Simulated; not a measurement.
# Si2S4, HSE06: a self-consistent calculation at fixed positions

Program: an electronic-structure code (development build), plane waves with its own PAW datasets. The cell is strained, with displaced atoms. It was generated, and needn't be a real material.

## Input

Lengths are in Å, energies in eV and positions fractional. Keys for the starting density, mixing and convergence are left out.

```yaml
crystal:
  lattice:
    - [0.051947, -0.001568, 5.720403]
    - [4.749325, -2.845811, 2.905869]
    - [4.740451, 2.918769, -2.816134]
  atoms:
    - { symbol: Si, position: [0.252274, 0.981685, 0.000155] }
    - { symbol: Si, position: [0.748403, 0.011461, 0.021448] }
    - { symbol: S, position: [0.208389, 0.907997, 0.337321] }
    - { symbol: S, position: [0.772635, 0.111654, 0.666415] }
    - { symbol: S, position: [0.285773, 0.335972, 0.907092] }
    - { symbol: S, position: [0.710804, 0.678569, 0.080029] }
kpoints:
  mp_grid: { grid: [3, 2, 2], shift: [0, 0, 0] }
magnetization:
  spin_polarized: false
scf:
  occupations: { method: fermi_dirac, width: 0.0193 }
hamiltonian:
  pseudopotentials: { kind: paw }
  xc: hse06
basis:
  ecutwfc: 420
```

## Result

The hybrid ran on the mesh above. Its free energy and density were then corrected to a 5×4×4 mesh, by adding the change that a PBE run showed between the two meshes.

- Free energy: -4886.6371 eV per cell, -814.4395 eV per atom (its zero depends on the PAW datasets)
- Valence electrons: 32
- k-points at the start of the run: 8
- Spin: not polarised

Electrons near each atom are the smooth valence density's integral over a sphere (radii in Å: Si 1.40, S 1.32). The spheres may overlap, only waves up to 11 Å⁻¹ are summed, and the values aren't ionic charges.

| Atom | Electrons |
|---|---|
| Si 1 | 3.70 |
| Si 2 | 3.89 |
| S 3 | 5.41 |
| S 4 | 5.36 |
| S 5 | 5.41 |
| S 6 | 5.46 |

Long-wave Fourier components of the smooth valence density, as its integral over the cell times exp(-iG·r), in electrons:

| h k l | d, Å | Re | Im |
|---|---|---|---|
| 0 0 1 | 4.959 | 7.67 | 0.09 |
| 1 1 0 | 4.939 | 0.36 | 0.25 |
| 0 1 0 | 4.892 | 7.43 | -0.20 |
| 1 0 -1 | 4.859 | -0.05 | 0.62 |
| 0 1 1 | 4.744 | 5.82 | -0.27 |
| 1 1 -1 | 4.061 | -0.72 | 0.21 |
| 1 0 0 | 4.058 | -0.30 | 0.09 |
| 1 1 1 | 3.121 | -10.5 | 0.06 |
| 1 2 0 | 3.089 | 10.9 | -0.73 |
| 1 0 -2 | 3.081 | -10.8 | -0.10 |
| 1 -1 -1 | 3.048 | 10.1 | 0.77 |
| 0 1 -1 | 2.881 | -6.54 | 0.66 |
| 2 1 -1 | 2.860 | 8.38 | -0.13 |
| 0 1 2 | 2.790 | -0.23 | 0.28 |

This state isn't known to be the ground state.
